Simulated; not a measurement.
# SBeO4, r2SCAN: a self-consistent calculation at fixed positions

Program: an electronic-structure code (development build), plane waves with its own PAW datasets. The cell is disordered. It was generated, and needn't be a real material.

## Input

Lengths are in Å, energies in eV and positions fractional. Keys for the starting density, mixing and convergence are left out.

```yaml
crystal:
  lattice:
    - [4.172021, -0.320257, 0.156789]
    - [0.99232, 4.504709, 0.706341]
    - [-0.111728, 0.256163, 4.172582]
  atoms:
    - { symbol: S, position: [0.651634, 0.424184, 0.693466] }
    - { symbol: Be, position: [0.095428, 0.684703, 0.91376] }
    - { symbol: O, position: [0.138264, 0.546165, 0.429325] }
    - { symbol: O, position: [0.995018, 0.152916, 0.283809] }
    - { symbol: O, position: [0.198552, 0.152852, 0.778952] }
    - { symbol: O, position: [0.503866, 0.104564, 0.203727] }
kpoints:
  mp_grid: { grid: [4, 4, 5], shift: [0.0, 0.0, 0.0] }
magnetization:
  spin_polarized: false
scf:
  occupations: { method: fermi_dirac }
  lower_state_search: "off"
hamiltonian:
  pseudopotentials: { kind: paw }
  xc: r2scan
basis:
  ecutwfc: 500
```

## Result

- Free energy: -3254.2516 eV per cell, -542.3753 eV per atom (its zero depends on the PAW datasets)
- Energy extrapolated to zero smearing: -3254.1813 eV per cell
- Valence electrons: 32
- k-points at the start of the run: 42
- Spin: not polarised

Electrons near each atom are the smooth valence density's integral over a sphere (radii in Å: S 1.32, Be 1.31, O 0.95). The spheres may overlap, only waves up to 11 Å⁻¹ are summed, and the values aren't ionic charges.

| Atom | Electrons |
|---|---|
| S 1 | 4.72 |
| Be 2 | 0.99 |
| O 3 | 5.34 |
| O 4 | 5.17 |
| O 5 | 5.26 |
| O 6 | 5.18 |

Long-wave Fourier components of the smooth valence density, as the integral over the cell of the density times exp(-iG·r), in electrons:

| h k l | d, Å | Re | Im |
|---|---|---|---|
| 0 1 0 | 4.519 | 1.25 | -11.2 |
| 1 0 0 | 4.143 | 3.29 | -5.79 |
| 0 0 1 | 4.092 | -3.98 | -3.26 |
| 0 1 1 | 3.402 | 4.67 | -5.18 |
| 1 1 0 | 3.303 | -2.77 | -1.14 |
| 1 0 -1 | 2.947 | -4.80 | 2.58 |
| 1 0 1 | 2.877 | -2.60 | 0.44 |
| 1 -1 0 | 2.854 | -0.57 | -0.21 |
| 0 1 -1 | 2.764 | 5.91 | 1.86 |
| 1 1 1 | 2.752 | 3.98 | -1.52 |
| 1 -1 -1 | 2.521 | -2.36 | -8.72 |
| 1 1 -1 | 2.420 | -5.20 | -2.46 |
| 0 2 0 | 2.260 | 2.11 | -10.3 |
| 1 -1 1 | 2.195 | 5.42 | 2.72 |

This state isn't known to be the ground state.
